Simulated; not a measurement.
# TmB2Co3, PBE: a self-consistent calculation at fixed positions

Program: an electronic-structure code (development build), plane waves with its own PAW datasets. The cell matches entry 1510625 of the Crystallography Open Database, at 1.045 times its volume per atom.

## Input

Lengths are in Å, energies in eV and positions fractional. Keys for the starting density, mixing and convergence are left out.

```yaml
crystal:
  lattice:
    - [2.532408, 4.386257, 0.0]
    - [-2.532408, 4.386257, 0.0]
    - [0.0, 0.0, 3.063651]
  atoms:
    - { symbol: Tm, position: [0.0, 0.0, 0.0] }
    - { symbol: B, position: [0.3333, 0.3334, 0.0] }
    - { symbol: B, position: [0.6666, 0.6667, 0.0] }
    - { symbol: Co, position: [0.5, 0.5, 0.5] }
    - { symbol: Co, position: [0.5, 0.0, 0.5] }
    - { symbol: Co, position: [0.0, 0.5, 0.5] }
kpoints:
  mp_grid: { grid: [4, 4, 6], shift: [0.0, 0.0, 0.5] }
magnetization:
  spin_polarized: false
scf:
  occupations: { method: fermi_dirac }
  lower_state_search: "off"
hamiltonian:
  pseudopotentials: { kind: paw }
  xc: pbe
basis:
  ecutwfc: 420
```

## Result

- Free energy: -28604.0567 eV per cell, -4767.3428 eV per atom (its zero depends on the PAW datasets)
- Energy extrapolated to zero smearing: -28603.8026 eV per cell
- Valence electrons: 80
- k-points at the start of the run: 21
- Spin: not polarised

Electrons near each atom are the smooth valence density's integral over a sphere (radii in Å: Tm 1.40, B 1.15, Co 1.39). The spheres may overlap, only waves up to 11 Å⁻¹ are summed, and the values aren't ionic charges.

| Atom | Electrons |
|---|---|
| Tm 1 | 20.93 |
| B 2 | 2.91 |
| B 3 | 2.91 |
| Co 4 | 17.17 |
| Co 5 | 17.17 |
| Co 6 | 17.17 |

Long-wave Fourier components of the smooth valence density, as its integral over the cell times exp(-iG·r), in electrons:

| h k l | d, Å | Re | Im |
|---|---|---|---|
| 0 1 0 | 4.386 | 2.08 | 0.00 |
| 1 0 0 | 4.386 | 2.08 | 0.00 |
| 1 1 0 | 4.386 | 2.08 | 0.00 |
| 0 0 1 | 3.064 | -19.5 | 0.00 |
| 1 -1 0 | 2.532 | 4.55 | 0.00 |
| 1 2 0 | 2.532 | 4.55 | 0.00 |
| 2 1 0 | 2.532 | 4.55 | 0.00 |
| 0 1 1 | 2.512 | 24.4 | 0.00 |
| 0 1 -1 | 2.512 | 24.4 | 0.00 |
| 1 0 1 | 2.512 | 24.4 | 0.00 |
| 1 0 -1 | 2.512 | 24.4 | 0.00 |
| 1 1 1 | 2.512 | 24.4 | 0.00 |
| 1 1 -1 | 2.512 | 24.4 | 0.00 |
| 0 2 0 | 2.193 | 42.7 | 0.00 |

This state isn't known to be the ground state.
